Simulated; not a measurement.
# Li2C2, PBE: a self-consistent calculation at fixed positions

Program: an electronic-structure code (development build), plane waves with its own PAW datasets. The cell is a known structure type with other elements put in, at an estimated volume. It was generated, and needn't be a real material.

## Input

Lengths are in Å, energies in eV and positions fractional. Keys for the starting density, mixing and convergence are left out.

```yaml
crystal:
  lattice:
    - [0.0, 3.443977, 0.0]
    - [2.986281, -1.721989, 0.0]
    - [0.993974, 1.721989, -5.621516]
  atoms:
    - { symbol: Li, position: [0.0, 0.0, 0.0] }
    - { symbol: Li, position: [0.0, 0.5, 0.5] }
    - { symbol: C, position: [0.5, 0.75, 0.75] }
    - { symbol: C, position: [0.5, 0.25, 0.25] }
kpoints:
  mp_grid: { grid: [6, 6, 3], shift: [0.5, 0.0, 0.0] }
magnetization:
  spin_polarized: false
scf:
  occupations: { method: fermi_dirac }
  lower_state_search: "off"
hamiltonian:
  pseudopotentials: { kind: paw }
  xc: pbe
basis:
  ecutwfc: 420
```

## Result

- Free energy: -902.4290 eV per cell, -225.6073 eV per atom (its zero depends on the PAW datasets)
- Energy extrapolated to zero smearing: -902.3678 eV per cell
- Valence electrons: 14
- k-points at the start of the run: 54
- Spin: not polarised

Electrons near each atom are the smooth valence density's integral over a sphere (radii in Å: Li 1.40, C 1.06). The spheres may overlap, only waves up to 11 Å⁻¹ are summed, and the values aren't ionic charges.

| Atom | Electrons |
|---|---|
| Li 1 | 2.70 |
| Li 2 | 2.70 |
| C 3 | 3.06 |
| C 4 | 3.06 |

Long-wave Fourier components of the smooth valence density, as its integral over the cell times exp(-iG·r), in electrons:

| h k l | d, Å | Re | Im |
|---|---|---|---|
| 0 1 1 | 2.815 | -0.46 | 0.00 |
| 1 0 0 | 2.813 | -0.45 | 0.00 |
| 1 -1 1 | 2.813 | -0.46 | 0.00 |
| 0 0 2 | 2.811 | -0.46 | 0.00 |
| 0 1 -1 | 2.437 | 6.44 | 0.00 |
| 1 0 2 | 2.435 | 6.41 | 0.00 |
| 1 -1 -1 | 2.435 | 6.43 | 0.00 |
| 1 1 1 | 1.724 | 4.11 | 0.00 |
| 1 -2 0 | 1.724 | 4.12 | 0.00 |
| 2 -1 1 | 1.722 | 4.10 | 0.00 |
| 0 1 3 | 1.722 | 4.11 | 0.00 |
| 1 -1 3 | 1.722 | 4.11 | 0.00 |
| 1 0 -2 | 1.722 | 4.12 | 0.00 |
| 0 2 0 | 1.470 | 1.67 | 0.00 |

This state isn't known to be the ground state.
